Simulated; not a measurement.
# SnLuPd2, PBE with spin-orbit coupling: a self-consistent calculation at fixed positions

Program: an electronic-structure code (development build), plane waves with its own PAW datasets. The cell is strained, with displaced atoms. It was generated, and needn't be a real material.

## Input

Lengths are in Å, energies in eV and positions fractional. Keys for the starting density, mixing and convergence are left out.

```yaml
crystal:
  lattice:
    - [-0.00504, 3.371559, 3.371924]
    - [3.374765, -0.004596, 3.37148]
    - [3.369054, 3.365404, 0.001115]
  atoms:
    - { symbol: Sn, position: [0.455471, 0.552921, 0.505369] }
    - { symbol: Lu, position: [0.01869, 0.97783, 0.974374] }
    - { symbol: Pd, position: [0.299003, 0.219671, 0.241499], spin: 1, spin_axis: [0.70749, 0.70672, 0.00023] }
    - { symbol: Pd, position: [0.689133, 0.668871, 0.771822], spin: 1, spin_axis: [0.70749, 0.70672, 0.00023] }
kpoints:
  mp_grid: { grid: [5, 5, 5], shift: [0.0, 0.5, 0.5] }
magnetization:
  noncollinear: true
  spin_orbit: true
scf:
  occupations: { method: cold, width: 0.018 }
hamiltonian:
  pseudopotentials: { kind: paw_fr }
  xc: pbe
basis:
  ecutwfc: 420
```

## Result

- Free energy: -34728.2307 eV per cell, -8682.0577 eV per atom (its zero depends on the PAW datasets)
- Energy extrapolated to zero smearing: -34728.2307 eV per cell
- Valence electrons: 75
- k-points at the start of the run: 125
- Spin: spinor wavefunctions, with every site's spin moment under 0.01 μB

Electrons near each atom are the smooth valence density's integral over a sphere (radii in Å: Sn 1.40, Lu 1.40, Pd 1.40). The spheres may overlap, only waves up to 11 Å⁻¹ are summed, and the values aren't ionic charges.

| Atom | Electrons |
|---|---|
| Sn 1 | 12.46 |
| Lu 2 | 23.01 |
| Pd 3 | 17.39 |
| Pd 4 | 17.50 |

Long-wave Fourier components of the smooth valence density, as its integral over the cell times exp(-iG·r), in electrons:

| h k l | d, Å | Re | Im |
|---|---|---|---|
| 1 0 0 | 3.898 | 0.54 | -5.38 |
| 0 1 0 | 3.898 | 5.90 | 4.41 |
| 1 1 1 | 3.890 | 19.8 | 8.14 |
| 0 0 1 | 3.889 | 12.0 | 3.36 |
| 0 1 1 | 3.374 | 1.67 | -5.52 |
| 1 1 0 | 3.371 | 6.69 | -8.51 |
| 1 0 1 | 3.371 | 2.35 | 3.09 |
| 1 -1 0 | 2.389 | 36.9 | -5.65 |
| 1 2 1 | 2.385 | 31.9 | 12.1 |
| 1 0 -1 | 2.385 | 37.0 | -0.69 |
| 2 1 1 | 2.384 | 33.5 | 7.30 |
| 0 1 -1 | 2.383 | 37.5 | 4.70 |
| 1 1 2 | 2.381 | 37.1 | 9.51 |
| 0 2 1 | 2.036 | 10.1 | 10.9 |

This state isn't known to be the ground state.
